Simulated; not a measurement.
# Pb3Hf, a composed functional: a self-consistent calculation at fixed positions

Program: an electronic-structure code (development build), plane waves with its own PAW datasets. The cell is a known structure type with other elements put in, then strained and with its atoms displaced. It was generated, and needn't be a real material.

## Input

Lengths are in Å, energies in eV and positions fractional. Keys for the starting density, mixing and convergence are left out.

```yaml
crystal:
  lattice:
    - [4.707792, 0.003666, -0.001598]
    - [0.003666, 4.72982, 0.000538]
    - [-0.001598, 0.000538, 4.694378]
  atoms:
    - { symbol: Pb, position: [0.998094, 0.534675, 0.487905] }
    - { symbol: Pb, position: [0.523855, 0.970491, 0.465654] }
    - { symbol: Pb, position: [0.483647, 0.549089, 0.013032] }
    - { symbol: Hf, position: [0.999244, 0.98717, 0.059052] }
kpoints:
  mp_grid: { grid: [4, 4, 4], shift: [0.0, 0.0, 0.0] }
magnetization:
  spin_polarized: false
scf:
  occupations: { method: methfessel_paxton, width: 0.0784 }
  lower_state_search: "off"
hamiltonian:
  pseudopotentials: { kind: paw }
  xc: { exchange: r2scan, correlation: pbe }
basis:
  ecutwfc: 500
```

## Result

- Free energy: -51486.1494 eV per cell, -12871.5373 eV per atom (its zero depends on the PAW datasets)
- Energy extrapolated to zero smearing: -51486.1493 eV per cell
- Valence electrons: 68
- k-points at the start of the run: 36
- Spin: not polarised

Electrons near each atom are the smooth valence density's integral over a sphere (radii in Å: Pb 1.40, Hf 1.40). The spheres may overlap, only waves up to 11 Å⁻¹ are summed, and the values aren't ionic charges.

| Atom | Electrons |
|---|---|
| Pb 1 | 12.15 |
| Pb 2 | 12.18 |
| Pb 3 | 12.14 |
| Hf 4 | 23.79 |

Long-wave Fourier components of the smooth valence density, as its integral over the cell times exp(-iG·r), in electrons:

| h k l | d, Å | Re | Im |
|---|---|---|---|
| 0 1 0 | 4.730 | 11.5 | 9.22 |
| 1 0 0 | 4.708 | 11.2 | 0.72 |
| 0 0 1 | 4.694 | 9.73 | -11.8 |
| 1 1 0 | 3.339 | 10.0 | 1.38 |
| 1 -1 0 | 3.334 | 9.97 | 2.67 |
| 0 1 1 | 3.332 | 10.5 | -6.56 |
| 0 1 -1 | 3.332 | 8.01 | 7.95 |
| 1 0 -1 | 3.325 | 8.33 | 2.90 |
| 1 0 1 | 3.323 | 8.84 | -7.03 |
| 1 1 -1 | 2.721 | 34.2 | 3.32 |
| 1 1 1 | 2.721 | 35.2 | -5.68 |
| 1 -1 -1 | 2.719 | 33.7 | 5.39 |
| 1 -1 1 | 2.717 | 33.9 | -3.69 |
| 0 2 0 | 2.365 | 28.9 | -1.14 |

This state isn't known to be the ground state.
